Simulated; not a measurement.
# Na8Ca2La2, PBE: a self-consistent calculation at fixed positions

Program: an electronic-structure code (development build), plane waves with its own PAW datasets. The cell is a known structure type with other elements put in, at an estimated volume. It was generated, and needn't be a real material.

## Input

Lengths are in Å, energies in eV and positions fractional. Keys for the starting density, mixing and convergence are left out.

```yaml
crystal:
  lattice:
    - [-1.399771, 0.0, 7.193121]
    - [6.327075, 0.0, 0.0]
    - [2.463652, 6.301844, 3.59656]
  atoms:
    - { symbol: Na, position: [0.86823, 0.63283, 0.87414] }
    - { symbol: Na, position: [0.25763, 0.99303, 0.87414] }
    - { symbol: Na, position: [0.13177, 0.36717, 0.12586] }
    - { symbol: Na, position: [0.74237, 0.00697, 0.12586] }
    - { symbol: Ca, position: [0.86491, 0.61491, 0.27018] }
    - { symbol: Ca, position: [0.13509, 0.38509, 0.72982] }
    - { symbol: La, position: [0.50078, 0.75078, 0.99844] }
    - { symbol: La, position: [0.49922, 0.24922, 0.00156] }
    - { symbol: Na, position: [0.44406, 0.3537, 0.35554] }
    - { symbol: Na, position: [0.2004, 0.79076, 0.35554] }
    - { symbol: Na, position: [0.55594, 0.6463, 0.64446] }
    - { symbol: Na, position: [0.7996, 0.20924, 0.64446] }
kpoints:
  mp_grid: { grid: [3, 3, 3], shift: [0.5, 0.5, 0.5] }
magnetization:
  spin_polarized: false
scf:
  occupations: { method: fermi_dirac }
  lower_state_search: "off"
hamiltonian:
  pseudopotentials: { kind: paw }
  xc: pbe
basis:
  ecutwfc: 420
```

## Result

- Free energy: -28012.7941 eV per cell, -2334.3995 eV per atom (its zero depends on the PAW datasets)
- Energy extrapolated to zero smearing: -28012.6555 eV per cell
- Valence electrons: 114
- k-points at the start of the run: 10
- Spin: not polarised

Electrons near each atom are the smooth valence density's integral over a sphere (radii in Å: Na 1.40, Ca 1.40, La 1.40). The spheres may overlap, only waves up to 11 Å⁻¹ are summed, and the values aren't ionic charges.

| Atom | Electrons |
|---|---|
| Na 1 | 8.58 |
| Na 2 | 8.58 |
| Na 3 | 8.58 |
| Na 4 | 8.58 |
| Ca 5 | 8.53 |
| Ca 6 | 8.53 |
| La 7 | 8.62 |
| La 8 | 8.62 |
| Na 9 | 8.53 |
| Na 10 | 8.53 |
| Na 11 | 8.53 |
| Na 12 | 8.53 |

Long-wave Fourier components of the smooth valence density, as its integral over the cell times exp(-iG·r), in electrons:

| h k l | d, Å | Re | Im |
|---|---|---|---|
| 0 0 1 | 6.302 | 18.0 | 0.00 |
| 1 0 1 | 6.247 | -6.07 | 0.00 |
| 1 0 0 | 6.247 | -6.07 | 0.00 |
| 0 1 0 | 5.571 | -12.5 | 0.00 |
| 0 1 1 | 5.571 | 12.5 | 0.00 |
| 1 -1 1 | 4.020 | -5.20 | 0.00 |
| 1 -1 -1 | 4.020 | 5.20 | 0.00 |
| 1 0 2 | 3.628 | 2.55 | 0.00 |
| 1 0 -1 | 3.628 | 2.55 | 0.00 |
| 2 0 1 | 3.597 | 2.21 | 0.00 |
| 1 1 2 | 3.558 | 8.32 | 0.00 |
| 1 1 0 | 3.558 | -8.32 | 0.00 |
| 0 1 2 | 3.480 | -5.23 | 0.00 |
| 0 1 -1 | 3.480 | 5.23 | 0.00 |

This state isn't known to be the ground state.
